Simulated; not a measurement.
# Se6Si2Tl2, Hartree-Fock: a self-consistent calculation at fixed positions

Program: an electronic-structure code (development build), plane waves with its own PAW datasets. The cell is a known structure type with other elements put in, at an estimated volume. It was generated, and needn't be a real material.

## Input

Lengths are in Å, energies in eV and positions fractional. Keys for the starting density, mixing and convergence are left out.

```yaml
crystal:
  lattice:
    - [-2.964594, 0.0, 6.696307]
    - [6.42238, 0.0, 0.0]
    - [1.728893, 6.30604, 3.348153]
  atoms:
    - { symbol: Se, position: [0.07831, 0.09689, 0.86722] }
    - { symbol: Se, position: [0.94553, 0.46411, 0.13278] }
    - { symbol: Si, position: [0.7241, 0.8051, 0.0478] }
    - { symbol: Si, position: [0.7719, 0.3529, 0.9522] }
    - { symbol: Se, position: [0.51661, 0.96001, 0.10538] }
    - { symbol: Se, position: [0.62199, 0.56539, 0.89462] }
    - { symbol: Se, position: [0.69343, 0.57983, 0.33474] }
    - { symbol: Se, position: [0.02817, 0.41457, 0.66526] }
    - { symbol: Tl, position: [0.11348, 0.0855, 0.35108] }
    - { symbol: Tl, position: [0.46456, 0.93658, 0.64892] }
kpoints:
  mp_grid: { grid: [2, 2, 2], shift: [0, 0, 0] }
magnetization:
  spin_polarized: false
scf:
  occupations: { method: methfessel_paxton, width: 0.1172 }
hamiltonian:
  pseudopotentials: { kind: paw }
  xc: hf
basis:
  ecutwfc: 420
```

## Result

The hybrid ran on the mesh above. Its free energy and density were then corrected to a 3×4×3 mesh, by adding the change that a PBE run showed between the two meshes.

- Free energy: -56446.8084 eV per cell, -5644.6808 eV per atom (its zero depends on the PAW datasets)
- Valence electrons: 130
- k-points at the start of the run: 6
- Spin: not polarised

Electrons near each atom are the smooth valence density's integral over a sphere (radii in Å: Se 1.40, Si 1.40, Tl 1.40). The spheres may overlap, only waves up to 11 Å⁻¹ are summed, and the values aren't ionic charges.

| Atom | Electrons |
|---|---|
| Se 1 | 15.23 |
| Se 2 | 15.24 |
| Si 3 | 4.41 |
| Si 4 | 4.41 |
| Se 5 | 15.48 |
| Se 6 | 15.48 |
| Se 7 | 15.24 |
| Se 8 | 15.24 |
| Tl 9 | 11.07 |
| Tl 10 | 11.07 |

Long-wave Fourier components of the smooth valence density, as its integral over the cell times exp(-iG·r), in electrons:

| h k l | d, Å | Re | Im |
|---|---|---|---|
| 0 0 1 | 6.306 | 20.1 | 0.00 |
| 1 0 0 | 5.914 | 8.42 | 16.4 |
| 1 0 1 | 5.914 | 8.42 | 16.4 |
| 0 1 1 | 5.324 | 8.08 | 3.34 |
| 0 1 0 | 5.324 | -8.08 | -3.34 |
| 1 -1 1 | 4.231 | -13.2 | 1.65 |
| 1 -1 -1 | 4.231 | 13.2 | -1.65 |
| 1 0 2 | 3.561 | -15.9 | 4.47 |
| 1 0 -1 | 3.561 | -15.9 | 4.47 |
| 2 -1 0 | 3.465 | 14.9 | 10.1 |
| 2 -1 1 | 3.465 | -14.9 | -10.1 |
| 0 1 -1 | 3.418 | -5.87 | -1.52 |
| 0 1 2 | 3.418 | 5.87 | 1.52 |
| 2 0 1 | 3.348 | 17.7 | 8.76 |

This state isn't known to be the ground state.
